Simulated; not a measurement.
# Fe2Se, HSE06: a self-consistent calculation at fixed positions

Program: an electronic-structure code (development build), plane waves with its own PAW datasets. The cell is a crystal's, with a point defect. It was generated, and needn't be a real material.

## Input

Lengths are in Å, energies in eV and positions fractional. Keys for the starting density, mixing and convergence are left out.

```yaml
crystal:
  lattice:
    - [3.819243, -0.074284, 0.028252]
    - [-0.074284, 3.774923, 0.036809]
    - [0.04136, 0.053887, 5.5554]
  atoms:
    - { symbol: Fe, position: [0.005612, 0.02411, 0.056754], spin: 4.0 }
    - { symbol: Fe, position: [0.584181, 0.446698, 0.004061], spin: -4.0 }
    - { symbol: Se, position: [0.905656, 0.474246, 0.340707] }
kpoints:
  mp_grid: { grid: [3, 3, 2], shift: [0, 0, 0] }
magnetization:
  spin_polarized: true
scf:
  occupations: { method: methfessel_paxton, width: 0.0179 }
hamiltonian:
  pseudopotentials: { kind: paw }
  xc: hse06
basis:
  ecutwfc: 420
```

## Result

The hybrid ran on the mesh above. Its free energy and density were then corrected to a 5×5×3 mesh, by adding the change that a PBE run showed between the two meshes.

- Free energy: -14426.8435 eV per cell, -4808.9478 eV per atom (its zero depends on the PAW datasets)
- Valence electrons: 48
- k-points at the start of the run: 10
- Spin: collinear
- Total spin moment of the cell: about -0.1 μB

Electrons near each atom are the smooth valence density's integral over a sphere (radii in Å: Fe 1.40, Se 1.40). The spheres may overlap, only waves up to 11 Å⁻¹ are summed, and the values aren't ionic charges. The spin moments are the program's own, from other spheres that don't overlap.

| Atom | Electrons | Spin moment, μB |
|---|---|---|
| Fe 1 | 15.30 | 3.31 |
| Fe 2 | 15.33 | -3.20 |
| Se 3 | 15.19 | 0.00 |

Long-wave Fourier components of the smooth valence density, as its integral over the cell times exp(-iG·r), in electrons:

| h k l | d, Å | Re | Im |
|---|---|---|---|
| 0 0 1 | 5.554 | 19.9 | -17.3 |
| 1 0 0 | 3.817 | 12.0 | 13.0 |
| 0 1 0 | 3.772 | -11.6 | -8.13 |
| 1 0 1 | 3.168 | 1.15 | -9.44 |
| 0 1 1 | 3.150 | 3.53 | 1.12 |
| 1 0 -1 | 3.123 | -9.42 | 13.8 |
| 0 1 -1 | 3.092 | 7.88 | -10.1 |
| 0 0 2 | 2.777 | 14.8 | 1.58 |
| 1 -1 0 | 2.737 | 8.18 | -11.1 |
| 1 1 0 | 2.632 | 13.1 | -10.8 |
| 1 -1 -1 | 2.459 | 23.5 | -7.85 |
| 1 -1 1 | 2.452 | 17.1 | -0.88 |
| 1 1 1 | 2.401 | 16.1 | 1.75 |
| 1 1 -1 | 2.356 | 27.8 | -2.15 |

This state isn't known to be the ground state.
